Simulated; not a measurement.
# LuBi2F4Br, PBE: a self-consistent calculation at fixed positions

Program: an electronic-structure code (development build), plane waves with its own PAW datasets. The cell is a known structure type with other elements put in, at an estimated volume. It was generated, and needn't be a real material.

## Input

Lengths are in Å, energies in eV and positions fractional. Keys for the starting density, mixing and convergence are left out.

```yaml
crystal:
  lattice:
    - [3.964983, 0.0, 0.0]
    - [0.0, 3.964983, 0.0]
    - [0.0, 0.0, 9.414872]
  atoms:
    - { symbol: Lu, position: [0.0, 0.0, 0.0] }
    - { symbol: Bi, position: [0.5, 0.5, 0.7293] }
    - { symbol: Bi, position: [0.5, 0.5, 0.2707] }
    - { symbol: F, position: [0.5, 0.0, 0.854] }
    - { symbol: F, position: [0.0, 0.5, 0.854] }
    - { symbol: F, position: [0.5, 0.0, 0.146] }
    - { symbol: F, position: [0.0, 0.5, 0.146] }
    - { symbol: Br, position: [0.0, 0.0, 0.5] }
kpoints:
  mp_grid: { grid: [5, 5, 2], shift: [0.0, 0.0, 0.5] }
magnetization:
  spin_polarized: false
scf:
  occupations: { method: gaussian, width: 0.2255 }
  lower_state_search: "off"
hamiltonian:
  pseudopotentials: { kind: paw }
  xc: pbe
basis:
  ecutwfc: 420
```

## Result

- Free energy: -45542.8726 eV per cell, -5692.8591 eV per atom (its zero depends on the PAW datasets)
- Energy extrapolated to zero smearing: -45542.8079 eV per cell
- Valence electrons: 90
- k-points at the start of the run: 6
- Spin: not polarised

Electrons near each atom are the smooth valence density's integral over a sphere (radii in Å: Lu 1.40, Bi 1.40, F 0.96, Br 1.40). The spheres may overlap, only waves up to 11 Å⁻¹ are summed, and the values aren't ionic charges.

| Atom | Electrons |
|---|---|
| Lu 1 | 22.68 |
| Bi 2 | 12.74 |
| Bi 3 | 12.74 |
| F 4 | 6.74 |
| F 5 | 6.74 |
| F 6 | 6.74 |
| F 7 | 6.74 |
| Br 8 | 5.97 |

Long-wave Fourier components of the smooth valence density, as its integral over the cell times exp(-iG·r), in electrons:

| h k l | d, Å | Re | Im |
|---|---|---|---|
| 0 0 1 | 9.415 | 30.2 | 0.00 |
| 0 0 2 | 4.707 | -2.18 | 0.00 |
| 0 1 0 | 3.965 | 3.60 | 0.00 |
| 1 0 0 | 3.965 | 3.60 | 0.00 |
| 0 1 1 | 3.654 | 17.3 | 0.00 |
| 0 1 -1 | 3.654 | 17.3 | 0.00 |
| 1 0 1 | 3.654 | 17.3 | 0.00 |
| 1 0 -1 | 3.654 | 17.3 | 0.00 |
| 0 0 3 | 3.138 | 0.37 | 0.00 |
| 0 1 2 | 3.033 | 35.4 | 0.00 |
| 0 1 -2 | 3.033 | 35.4 | 0.00 |
| 1 0 2 | 3.033 | 35.4 | 0.00 |
| 1 0 -2 | 3.033 | 35.4 | 0.00 |
| 1 1 0 | 2.804 | 12.6 | 0.00 |

This state isn't known to be the ground state.
